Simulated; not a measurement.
# Sc2Au2, PBE: a self-consistent calculation at fixed positions

Program: an electronic-structure code (development build), plane waves with its own PAW datasets. The cell is disordered. It was generated, and needn't be a real material.

## Input

Lengths are in Å, energies in eV and positions fractional. Keys for the starting density, mixing and convergence are left out.

```yaml
crystal:
  lattice:
    - [3.145668, 0.860978, 0.208992]
    - [-0.401689, 4.976558, -0.187894]
    - [0.021052, -0.144259, 5.22515]
  atoms:
    - { symbol: Sc, position: [0.799801, 0.983753, 0.723348] }
    - { symbol: Sc, position: [0.459439, 0.50949, 0.504671] }
    - { symbol: Au, position: [0.24398, 0.402926, 0.00618] }
    - { symbol: Au, position: [0.113598, 0.934654, 0.205871] }
kpoints:
  mp_grid: { grid: [6, 4, 4], shift: [0.5, 0.0, 0.0] }
magnetization:
  spin_polarized: false
scf:
  occupations: { method: fermi_dirac }
  lower_state_search: "off"
hamiltonian:
  pseudopotentials: { kind: paw }
  xc: pbe
basis:
  ecutwfc: 420
```

## Result

- Free energy: -30571.3898 eV per cell, -7642.8474 eV per atom (its zero depends on the PAW datasets)
- Energy extrapolated to zero smearing: -30571.3170 eV per cell
- Valence electrons: 60
- k-points at the start of the run: 48
- Spin: not polarised

Electrons near each atom are the smooth valence density's integral over a sphere (radii in Å: Sc 1.40, Au 1.40). The spheres may overlap, only waves up to 11 Å⁻¹ are summed, and the values aren't ionic charges.

| Atom | Electrons |
|---|---|
| Sc 1 | 9.58 |
| Sc 2 | 9.57 |
| Au 3 | 17.91 |
| Au 4 | 17.89 |

Long-wave Fourier components of the smooth valence density, as its integral over the cell times exp(-iG·r), in electrons:

| h k l | d, Å | Re | Im |
|---|---|---|---|
| 0 0 1 | 5.202 | 10.1 | -7.07 |
| 0 1 0 | 4.897 | 1.51 | -1.30 |
| 0 1 -1 | 3.713 | -5.91 | -2.31 |
| 0 1 1 | 3.435 | 2.43 | -11.1 |
| 1 0 0 | 3.204 | 5.48 | -15.9 |
| 1 1 0 | 2.946 | 11.4 | 13.0 |
| 1 0 1 | 2.823 | -4.80 | -18.8 |
| 1 0 -1 | 2.642 | 19.6 | -5.57 |
| 0 0 2 | 2.601 | 1.76 | -8.15 |
| 1 1 1 | 2.587 | -16.8 | -2.47 |
| 1 1 -1 | 2.541 | -1.09 | 12.7 |
| 1 -1 0 | 2.477 | 16.5 | 5.80 |
| 0 2 0 | 2.449 | 19.9 | 16.2 |
| 0 1 -2 | 2.375 | -26.0 | -3.24 |

This state isn't known to be the ground state.
